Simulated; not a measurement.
# Ir, PBE: a self-consistent calculation at fixed positions

Program: an electronic-structure code (development build), plane waves with its own PAW datasets. The system is an isolated atom, molecule or cluster in a periodic box.

## Input

Lengths are in Å, energies in eV and positions fractional. Keys for the starting density, mixing and convergence are left out.

```yaml
crystal:
  lattice:
    - [9.167774, 0.0, 0.0]
    - [0.0, 9.167774, 0.0]
    - [0.0, 0.0, 9.167774]
  atoms:
    - { symbol: Ir, position: [0.5, 0.5, 0.5], spin: 3.0 }
kpoints:
  mp_grid: { grid: [1, 1, 1], shift: [0.0, 0.0, 0.0] }
magnetization:
  spin_polarized: true
scf:
  occupations: { method: fermi_dirac }
hamiltonian:
  pseudopotentials: { kind: paw }
  xc: pbe
basis:
  ecutwfc: 420
```

## Result

- Free energy: -11928.0889 eV per cell, -11928.0889 eV per atom (its zero depends on the PAW datasets)
- Energy extrapolated to zero smearing: -11927.9921 eV per cell
- Valence electrons: 17
- k-points at the start of the run: 1 (the crystal's symmetry wasn't imposed)
- Spin: collinear
- Total spin moment of the cell: about 3.0 μB

Electrons near each atom are the smooth valence density's integral over a sphere (radii in Å: Ir 1.40). The spheres may overlap, only waves up to 11 Å⁻¹ are summed, and the values aren't ionic charges. The spin moments are the program's own, from other spheres that don't overlap.

| Atom | Electrons | Spin moment, μB |
|---|---|---|
| Ir 1 | 15.25 | 3.00 |

Long-wave Fourier components of the smooth valence density, as its integral over the cell times exp(-iG·r), in electrons:

| h k l | d, Å | Re | Im |
|---|---|---|---|
| 0 0 1 | 9.168 | -15.9 | 0.00 |
| 0 1 0 | 9.168 | -15.9 | 0.00 |
| 1 0 0 | 9.168 | -15.9 | 0.00 |
| 0 1 1 | 6.483 | 14.9 | 0.00 |
| 0 1 -1 | 6.483 | 14.9 | 0.00 |
| 1 0 1 | 6.483 | 14.9 | 0.00 |
| 1 0 -1 | 6.483 | 14.9 | 0.00 |
| 1 1 0 | 6.483 | 14.9 | 0.00 |
| 1 -1 0 | 6.483 | 14.9 | 0.00 |
| 1 1 1 | 5.293 | -14.0 | 0.00 |
| 1 1 -1 | 5.293 | -14.0 | 0.00 |
| 1 -1 1 | 5.293 | -14.0 | 0.00 |
| 1 -1 -1 | 5.293 | -14.0 | 0.00 |
| 0 0 2 | 4.584 | 13.2 | 0.00 |

This state isn't known to be the ground state.
